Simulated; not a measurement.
# V2Pt4, PBE: a self-consistent calculation at fixed positions

Program: an electronic-structure code (development build), plane waves with its own PAW datasets. The cell is a known structure type with other elements put in, then strained and with its atoms displaced. It was generated, and needn't be a real material.

## Input

Lengths are in Å, energies in eV and positions fractional. Keys for the starting density, mixing and convergence are left out.

```yaml
crystal:
  lattice:
    - [-0.03305, 4.822763, 0.00196]
    - [4.26056, -2.440401, 0.002491]
    - [-0.003919, -0.001943, -4.74817]
  atoms:
    - { symbol: V, position: [0.229979, 0.007722, 0.737734] }
    - { symbol: V, position: [0.777244, 0.978975, 0.239827] }
    - { symbol: Pt, position: [0.893758, 0.273348, 0.702793] }
    - { symbol: Pt, position: [0.128294, 0.640918, 0.221014] }
    - { symbol: Pt, position: [0.455689, 0.36258, 0.232015] }
    - { symbol: Pt, position: [0.541165, 0.617817, 0.771219] }
kpoints:
  mp_grid: { grid: [4, 4, 4], shift: [0.5, 0.0, 0.5] }
magnetization:
  spin_polarized: false
scf:
  occupations: { method: fermi_dirac }
  lower_state_search: "off"
hamiltonian:
  pseudopotentials: { kind: paw }
  xc: pbe
basis:
  ecutwfc: 420
```

## Result

- Free energy: -55918.3626 eV per cell, -9319.7271 eV per atom (its zero depends on the PAW datasets)
- Energy extrapolated to zero smearing: -55918.2632 eV per cell
- Valence electrons: 98
- k-points at the start of the run: 32
- Spin: not polarised

Electrons near each atom are the smooth valence density's integral over a sphere (radii in Å: V 1.40, Pt 1.40). The spheres may overlap, only waves up to 11 Å⁻¹ are summed, and the values aren't ionic charges.

| Atom | Electrons |
|---|---|
| V 1 | 12.03 |
| V 2 | 12.10 |
| Pt 3 | 17.03 |
| Pt 4 | 17.00 |
| Pt 5 | 17.15 |
| Pt 6 | 17.12 |

Long-wave Fourier components of the smooth valence density, as its integral over the cell times exp(-iG·r), in electrons:

| h k l | d, Å | Re | Im |
|---|---|---|---|
| 0 0 1 | 4.748 | 1.82 | -0.46 |
| 0 1 0 | 4.244 | -9.76 | -3.32 |
| 1 -1 0 | 4.218 | 4.73 | 6.83 |
| 1 0 0 | 4.168 | -3.21 | -1.73 |
| 0 1 -1 | 3.167 | -7.70 | 0.46 |
| 0 1 1 | 3.162 | 1.92 | 9.61 |
| 1 -1 1 | 3.154 | -0.36 | 1.47 |
| 1 -1 -1 | 3.153 | 5.99 | -4.07 |
| 1 0 -1 | 3.135 | -0.05 | -2.66 |
| 1 0 1 | 3.130 | -7.63 | -1.93 |
| 1 -2 0 | 2.455 | 0.36 | 0.10 |
| 1 1 0 | 2.426 | 14.2 | 1.66 |
| 2 -1 0 | 2.411 | -43.8 | 8.18 |
| 0 0 2 | 2.374 | -44.1 | -9.15 |

This state isn't known to be the ground state.
